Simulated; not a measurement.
# Fe4C4O12, PBE +U: a self-consistent calculation at fixed positions

Program: an electronic-structure code (development build), plane waves with its own PAW datasets. The cell matches entry 9014186 of the Crystallography Open Database, at 1.007 times its volume per atom.

## Input

Lengths are in Å, energies in eV and positions fractional. Keys for the starting density, mixing and convergence are left out.

```yaml
crystal:
  lattice:
    - [2.24764337, 1.29767953, 4.40675415]
    - [-4.49528675, 2.59535907, 8.81350831]
    - [0.0, -2.59535907, 4.40675415]
  atoms:
    - { symbol: Fe, position: [0.0, 0.0, 0.0], spin: 4.0 }
    - { symbol: Fe, position: [0.0, 0.5, 0.0], spin: 4.0 }
    - { symbol: Fe, position: [0.5, 0.25, 0.5], spin: -4.0 }
    - { symbol: Fe, position: [0.5, 0.75, 0.5], spin: -4.0 }
    - { symbol: C, position: [0.25, 0.125, 0.25] }
    - { symbol: C, position: [0.25, 0.625, 0.25] }
    - { symbol: C, position: [0.75, 0.375, 0.75] }
    - { symbol: C, position: [0.75, 0.875, 0.75] }
    - { symbol: O, position: [0.5311, 0.48445, 0.25] }
    - { symbol: O, position: [0.5311, 0.98445, 0.25] }
    - { symbol: O, position: [0.25, 0.26555, 0.9689] }
    - { symbol: O, position: [0.25, 0.76555, 0.9689] }
    - { symbol: O, position: [0.9689, 0.125, 0.5311] }
    - { symbol: O, position: [0.9689, 0.625, 0.5311] }
    - { symbol: O, position: [0.4689, 0.01555, 0.75] }
    - { symbol: O, position: [0.4689, 0.51555, 0.75] }
    - { symbol: O, position: [0.75, 0.23445, 0.0311] }
    - { symbol: O, position: [0.75, 0.73445, 0.0311] }
    - { symbol: O, position: [0.0311, 0.375, 0.4689] }
    - { symbol: O, position: [0.0311, 0.875, 0.4689] }
kpoints:
  mp_grid: { grid: [5, 3, 5], shift: [0.0, 0.0, 0.0] }
magnetization:
  spin_polarized: true
scf:
  occupations: { method: fermi_dirac }
hamiltonian:
  pseudopotentials: { kind: paw }
  xc: pbe
  hubbard:
    projectors: all-electron-ortho-atomic
    sites: [{ species: Fe, l: d, u_eff: 6.88 }]
basis:
  ecutwfc: 420
```

## Result

- Free energy: -25717.7447 eV per cell, -1285.8872 eV per atom (its zero depends on the PAW datasets)
- Energy extrapolated to zero smearing: -25717.7447 eV per cell
- Valence electrons: 152
- k-points at the start of the run: 38
- Spin: collinear
- Total spin moment of the cell: about 0.0 μB

Electrons near each atom are the smooth valence density's integral over a sphere (radii in Å: Fe 1.40, C 1.06, O 0.95). The spheres may overlap, only waves up to 11 Å⁻¹ are summed, and the values aren't ionic charges. The spin moments are the program's own, from other spheres that don't overlap.

| Atom | Electrons | Spin moment, μB |
|---|---|---|
| Fe 1 | 16.33 | 3.34 |
| Fe 2 | 16.33 | 3.34 |
| Fe 3 | 16.33 | -3.34 |
| Fe 4 | 16.33 | -3.34 |
| C 5 | 6.28 | 0.00 |
| C 6 | 6.28 | 0.00 |
| C 7 | 6.28 | 0.00 |
| C 8 | 6.28 | 0.00 |
| O 9 | 6.13 | 0.00 |
| O 10 | 6.13 | 0.00 |
| O 11 | 6.13 | 0.00 |
| O 12 | 6.13 | 0.00 |
| O 13 | 6.13 | 0.00 |
| O 14 | 6.13 | 0.00 |
| O 15 | 6.13 | 0.00 |
| O 16 | 6.13 | 0.00 |
| O 17 | 6.13 | 0.00 |
| O 18 | 6.13 | 0.00 |
| O 19 | 6.13 | 0.00 |
| O 20 | 6.13 | 0.00 |

Long-wave Fourier components of the smooth valence density, as its integral over the cell times exp(-iG·r), in electrons:

| h k l | d, Å | Re | Im |
|---|---|---|---|
| 0 0 1 | 3.735 | -0.07 | 0.00 |
| 1 0 0 | 3.735 | 0.07 | 0.00 |
| 1 2 0 | 3.354 | 27.2 | 0.00 |
| 0 2 1 | 3.354 | 27.2 | 0.00 |
| 1 0 1 | 3.354 | 27.5 | 0.00 |
| 1 2 2 | 2.519 | 57.2 | 0.00 |
| 1 4 1 | 2.519 | 56.7 | 0.00 |
| 2 2 1 | 2.519 | 57.2 | 0.00 |
| 0 2 -1 | 2.248 | 24.3 | 0.00 |
| 1 0 -1 | 2.248 | 24.0 | 0.00 |
| 1 -2 0 | 2.248 | 24.3 | 0.00 |
| 2 4 2 | 2.203 | -9.75 | 0.00 |
| 2 4 1 | 2.187 | 0.12 | 0.00 |
| 1 4 2 | 2.187 | -0.12 | 0.00 |

This state isn't known to be the ground state.
